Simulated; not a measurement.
# Zr2SON, r2SCAN: a self-consistent calculation at fixed positions

Program: an electronic-structure code (development build), plane waves with its own PAW datasets. The cell is a crystal's, with a point defect. It was generated, and needn't be a real material.

## Input

Lengths are in Å, energies in eV and positions fractional. Keys for the starting density, mixing and convergence are left out.

```yaml
crystal:
  lattice:
    - [1.812084, 3.157185, 0.017639]
    - [-1.675734, 3.078464, -0.022491]
    - [0.071376, -0.004982, 6.276404]
  atoms:
    - { symbol: Zr, position: [0.661685, 0.648348, 0.308376] }
    - { symbol: Zr, position: [0.3939, 0.313929, 0.761402] }
    - { symbol: S, position: [0.070412, 0.983167, 0.975176] }
    - { symbol: O, position: [0.668161, 0.618978, 0.619182] }
    - { symbol: "N", position: [0.396591, 0.263649, 0.407378] }
kpoints:
  mp_grid: { grid: [6, 6, 3], shift: [0.0, 0.5, 0.5] }
magnetization:
  spin_polarized: false
scf:
  occupations: { method: fermi_dirac }
  lower_state_search: "off"
hamiltonian:
  pseudopotentials: { kind: paw }
  xc: r2scan
basis:
  ecutwfc: 500
```

## Result

- Free energy: -10256.1928 eV per cell, -2051.2386 eV per atom (its zero depends on the PAW datasets)
- Energy extrapolated to zero smearing: -10256.1586 eV per cell
- Valence electrons: 41
- k-points at the start of the run: 54
- Spin: not polarised

Electrons near each atom are the smooth valence density's integral over a sphere (radii in Å: Zr 1.40, S 1.32, O 0.95, N 1.02). The spheres may overlap, only waves up to 11 Å⁻¹ are summed, and the values aren't ionic charges.

| Atom | Electrons |
|---|---|
| Zr 1 | 10.57 |
| Zr 2 | 10.44 |
| S 3 | 5.78 |
| O 4 | 5.89 |
| N 5 | 5.12 |

Long-wave Fourier components of the smooth valence density, as its integral over the cell times exp(-iG·r), in electrons:

| h k l | d, Å | Re | Im |
|---|---|---|---|
| 0 0 1 | 6.275 | -5.97 | 2.71 |
| 0 0 2 | 3.138 | -6.21 | 4.79 |
| 1 1 0 | 3.115 | -4.17 | -2.10 |
| 1 0 0 | 3.101 | -10.7 | 1.97 |
| 0 1 0 | 2.985 | -6.75 | -0.95 |
| 1 0 1 | 2.801 | 10.8 | -5.22 |
| 1 1 -1 | 2.793 | 10.5 | 1.03 |
| 1 1 1 | 2.788 | -0.27 | 3.26 |
| 1 0 -1 | 2.759 | 2.48 | -2.74 |
| 0 1 -1 | 2.718 | 0.78 | -0.27 |
| 0 1 1 | 2.674 | 10.3 | -1.78 |
| 1 0 2 | 2.227 | 7.49 | -2.59 |
| 1 1 -2 | 2.213 | 5.99 | 0.32 |
| 1 1 2 | 2.208 | -0.77 | -1.96 |

This state isn't known to be the ground state.
